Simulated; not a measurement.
# O12Ti4B4, PBE +U: a self-consistent calculation at fixed positions

Program: an electronic-structure code (development build), plane waves with its own PAW datasets. The cell matches entry 8103469 of the Crystallography Open Database, at 0.968 times its volume per atom.

## Input

Lengths are in Å, energies in eV and positions fractional. Keys for the starting density, mixing and convergence are left out.

```yaml
crystal:
  lattice:
    - [0.0, 2.66853405, 9.85902229]
    - [-2.31101285, -1.33425713, 9.85902229]
    - [2.31101285, -1.33425713, 9.85902229]
  atoms:
    - { symbol: O, position: [0.32663, 0.92337, 0.625] }
    - { symbol: O, position: [0.82663, 0.42337, 0.125] }
    - { symbol: O, position: [0.125, 0.82663, 0.42337] }
    - { symbol: O, position: [0.625, 0.32663, 0.92337] }
    - { symbol: O, position: [0.42337, 0.125, 0.82663] }
    - { symbol: O, position: [0.92337, 0.625, 0.32663] }
    - { symbol: O, position: [0.17337, 0.57663, 0.875] }
    - { symbol: O, position: [0.67337, 0.07663, 0.375] }
    - { symbol: O, position: [0.375, 0.67337, 0.07663] }
    - { symbol: O, position: [0.875, 0.17337, 0.57663] }
    - { symbol: O, position: [0.07663, 0.375, 0.67337] }
    - { symbol: O, position: [0.57663, 0.875, 0.17337] }
    - { symbol: Ti, position: [0.0, 0.0, 0.0] }
    - { symbol: Ti, position: [0.5, 0.5, 0.5] }
    - { symbol: Ti, position: [0.25, 0.25, 0.25] }
    - { symbol: Ti, position: [0.75, 0.75, 0.75] }
    - { symbol: B, position: [0.125, 0.125, 0.125] }
    - { symbol: B, position: [0.625, 0.625, 0.625] }
    - { symbol: B, position: [0.375, 0.375, 0.375] }
    - { symbol: B, position: [0.875, 0.875, 0.875] }
kpoints:
  mp_grid: { grid: [5, 5, 5], shift: [0.5, 0.5, 0.5] }
magnetization:
  spin_polarized: true
scf:
  occupations: { method: fermi_dirac, width: 0.0132 }
hamiltonian:
  pseudopotentials: { kind: paw }
  xc: pbe
  hubbard:
    projectors: all-electron-ortho-atomic
    sites: [{ species: Ti, l: d, u_eff: 4.88 }]
basis:
  ecutwfc: 420
```

## Result

- Free energy: -17442.5280 eV per cell, -872.1264 eV per atom (its zero depends on the PAW datasets)
- Energy extrapolated to zero smearing: -17442.5280 eV per cell
- Valence electrons: 132
- k-points at the start of the run: 63 (the crystal's symmetry wasn't imposed)
- Spin: collinear
- Total spin moment of the cell: about 4.0 μB

Electrons near each atom are the smooth valence density's integral over a sphere (radii in Å: O 0.95, Ti 1.40, B 1.15). The spheres may overlap, only waves up to 11 Å⁻¹ are summed, and the values aren't ionic charges. The spin moments are the program's own, from other spheres that don't overlap.

| Atom | Electrons | Spin moment, μB |
|---|---|---|
| O 1 | 5.96 | -0.01 |
| O 2 | 5.96 | -0.01 |
| O 3 | 5.96 | -0.01 |
| O 4 | 5.96 | -0.01 |
| O 5 | 5.96 | -0.01 |
| O 6 | 5.96 | -0.01 |
| O 7 | 5.96 | -0.01 |
| O 8 | 5.96 | -0.01 |
| O 9 | 5.96 | -0.01 |
| O 10 | 5.96 | -0.01 |
| O 11 | 5.96 | -0.01 |
| O 12 | 5.96 | -0.01 |
| Ti 13 | 11.35 | 0.74 |
| Ti 14 | 11.35 | 0.74 |
| Ti 15 | 11.35 | 0.74 |
| Ti 16 | 11.35 | 0.74 |
| B 17 | 5.32 | 0.00 |
| B 18 | 5.32 | 0.00 |
| B 19 | 5.32 | 0.00 |
| B 20 | 5.32 | 0.00 |

Long-wave Fourier components of the smooth valence density, as its integral over the cell times exp(-iG·r), in electrons:

| h k l | d, Å | Re | Im |
|---|---|---|---|
| 1 0 1 | 3.864 | 0.08 | 0.00 |
| 1 1 0 | 3.864 | -0.08 | 0.00 |
| 2 1 1 | 3.520 | 18.1 | 0.00 |
| 1 1 2 | 3.520 | 18.3 | 0.00 |
| 1 2 1 | 3.520 | 18.3 | 0.00 |
| 3 2 3 | 2.716 | 37.3 | 0.00 |
| 3 3 2 | 2.716 | 37.3 | 0.00 |
| 2 3 3 | 2.716 | 37.3 | 0.00 |
| 4 4 4 | 2.465 | -25.9 | 0.00 |
| 3 3 4 | 2.379 | 0.40 | 0.00 |
| 3 4 3 | 2.379 | -0.40 | 0.00 |
| 0 1 -1 | 2.311 | 4.68 | 0.00 |
| 1 0 -1 | 2.311 | 4.53 | 0.00 |
| 1 -1 0 | 2.311 | 4.53 | 0.00 |

This state isn't known to be the ground state.
